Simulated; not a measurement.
# Pt2H8K4, PBE: a self-consistent calculation at fixed positions

Program: an electronic-structure code (development build), plane waves with its own PAW datasets. The cell is strained, with displaced atoms. It was generated, and needn't be a real material.

## Input

Lengths are in Å, energies in eV and positions fractional. Keys for the starting density, mixing and convergence are left out.

```yaml
crystal:
  lattice:
    - [5.503754, 0.05441, 0.027202]
    - [0.05441, 5.553677, 0.032289]
    - [0.0394, 0.046767, 7.841395]
  atoms:
    - { symbol: Pt, position: [0.01219, 0.995061, 0.995051] }
    - { symbol: Pt, position: [0.500235, 0.497394, 0.500876] }
    - { symbol: H, position: [0.195104, 0.20636, 0.992098] }
    - { symbol: H, position: [0.295066, 0.708888, 0.505117] }
    - { symbol: H, position: [0.803568, 0.803746, 0.004432] }
    - { symbol: H, position: [0.705183, 0.311197, 0.502877] }
    - { symbol: H, position: [0.988892, 0.991462, 0.192635] }
    - { symbol: H, position: [0.507526, 0.503477, 0.701965] }
    - { symbol: H, position: [0.499605, 0.492563, 0.306718] }
    - { symbol: H, position: [0.999013, 0.998714, 0.814695] }
    - { symbol: K, position: [0.005532, 0.505783, 0.259194] }
    - { symbol: K, position: [0.996835, 0.499269, 0.750469] }
    - { symbol: K, position: [0.495423, 0.009473, 0.246909] }
    - { symbol: K, position: [0.494602, 0.994472, 0.741166] }
kpoints:
  mp_grid: { grid: [3, 3, 3], shift: [0.0, 0.0, 0.5] }
magnetization:
  spin_polarized: false
scf:
  occupations: { method: cold, width: 0.0159 }
  lower_state_search: "off"
hamiltonian:
  pseudopotentials: { kind: paw }
  xc: pbe
basis:
  ecutwfc: 420
```

## Result

- Free energy: -31328.4962 eV per cell, -2237.7497 eV per atom (its zero depends on the PAW datasets)
- Energy extrapolated to zero smearing: -31328.4962 eV per cell
- Valence electrons: 80
- k-points at the start of the run: 14
- Spin: not polarised

Electrons near each atom are the smooth valence density's integral over a sphere (radii in Å: Pt 1.40, H 0.66, K 1.40). The spheres may overlap, only waves up to 11 Å⁻¹ are summed, and the values aren't ionic charges.

| Atom | Electrons |
|---|---|
| Pt 1 | 17.77 |
| Pt 2 | 17.67 |
| H 3 | 0.77 |
| H 4 | 0.74 |
| H 5 | 0.75 |
| H 6 | 0.81 |
| H 7 | 0.78 |
| H 8 | 0.76 |
| H 9 | 0.80 |
| H 10 | 0.91 |
| K 11 | 7.85 |
| K 12 | 7.85 |
| K 13 | 7.84 |
| K 14 | 7.85 |

Long-wave Fourier components of the smooth valence density, as its integral over the cell times exp(-iG·r), in electrons:

| h k l | d, Å | Re | Im |
|---|---|---|---|
| 0 0 1 | 7.841 | -0.62 | 0.69 |
| 0 1 0 | 5.553 | -0.04 | 0.34 |
| 1 0 0 | 5.503 | 0.07 | -1.64 |
| 0 1 1 | 4.556 | 31.0 | 0.91 |
| 1 0 1 | 4.525 | 30.7 | -0.74 |
| 0 1 -1 | 4.507 | 31.5 | 0.32 |
| 1 0 -1 | 4.484 | 31.0 | -1.42 |
| 1 1 0 | 3.947 | 5.73 | -0.33 |
| 0 0 2 | 3.920 | 2.64 | 0.63 |
| 1 -1 0 | 3.871 | 5.52 | -2.41 |
| 1 1 1 | 3.548 | -1.05 | -0.12 |
| 1 1 -1 | 3.504 | -3.72 | -1.05 |
| 1 -1 -1 | 3.473 | 3.90 | -1.35 |
| 1 -1 1 | 3.469 | 3.13 | -0.54 |

This state isn't known to be the ground state.
